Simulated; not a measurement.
# Ba2Zn2Sb2F2, a composed functional: a self-consistent calculation at fixed positions

Program: an electronic-structure code (development build), plane waves with its own PAW datasets. The cell is a known structure type with other elements put in, at an estimated volume. It was generated, and needn't be a real material.

## Input

Lengths are in Å, energies in eV and positions fractional. Keys for the starting density, mixing and convergence are left out.

```yaml
crystal:
  lattice:
    - [4.474877, 0.0, 0.0]
    - [0.0, 4.474877, 0.0]
    - [0.0, 0.0, 9.518105]
  atoms:
    - { symbol: Ba, position: [0.25, 0.25, 0.35865] }
    - { symbol: Ba, position: [0.75, 0.75, 0.64135] }
    - { symbol: Zn, position: [0.25, 0.75, 0.0] }
    - { symbol: Zn, position: [0.75, 0.25, 0.0] }
    - { symbol: Sb, position: [0.25, 0.25, 0.81486] }
    - { symbol: Sb, position: [0.75, 0.75, 0.18514] }
    - { symbol: F, position: [0.25, 0.75, 0.5] }
    - { symbol: F, position: [0.75, 0.25, 0.5] }
kpoints:
  mp_grid: { grid: [4, 4, 2], shift: [0.5, 0.5, 0.5] }
magnetization:
  spin_polarized: false
scf:
  occupations: { method: fermi_dirac, width: 0.0809 }
  lower_state_search: "off"
hamiltonian:
  pseudopotentials: { kind: paw }
  xc: { exchange: { b88: 0.74, pbe: 0.26 }, correlation: lda }
basis:
  ecutwfc: 420
```

## Result

- Free energy: -33543.1416 eV per cell, -4192.8927 eV per atom (its zero depends on the PAW datasets)
- Energy extrapolated to zero smearing: -33543.1416 eV per cell
- Valence electrons: 88
- k-points at the start of the run: 3
- Spin: not polarised

Electrons near each atom are the smooth valence density's integral over a sphere (radii in Å: Ba 1.40, Zn 1.40, Sb 1.40, F 0.96). The spheres may overlap, only waves up to 11 Å⁻¹ are summed, and the values aren't ionic charges.

| Atom | Electrons |
|---|---|
| Ba 1 | 7.40 |
| Ba 2 | 7.40 |
| Zn 3 | 11.10 |
| Zn 4 | 11.10 |
| Sb 5 | 13.24 |
| Sb 6 | 13.24 |
| F 7 | 6.74 |
| F 8 | 6.74 |

Long-wave Fourier components of the smooth valence density, as its integral over the cell times exp(-iG·r), in electrons:

| h k l | d, Å | Re | Im |
|---|---|---|---|
| 0 0 1 | 9.518 | 9.41 | 0.00 |
| 0 0 2 | 4.759 | 14.3 | 0.00 |
| 0 1 1 | 4.050 | 12.1 | 0.00 |
| 0 1 -1 | 4.050 | -12.1 | 0.00 |
| 1 0 1 | 4.050 | 12.1 | 0.00 |
| 1 0 -1 | 4.050 | -12.1 | 0.00 |
| 0 1 2 | 3.260 | 21.7 | 0.00 |
| 0 1 -2 | 3.260 | -21.7 | 0.00 |
| 1 0 2 | 3.260 | 21.7 | 0.00 |
| 1 0 -2 | 3.260 | -21.7 | 0.00 |
| 0 0 3 | 3.173 | -4.82 | 0.00 |
| 1 1 0 | 3.164 | 2.58 | 0.00 |
| 1 -1 0 | 3.164 | -2.58 | 0.00 |
| 1 1 1 | 3.003 | 3.11 | 0.00 |

This state isn't known to be the ground state.
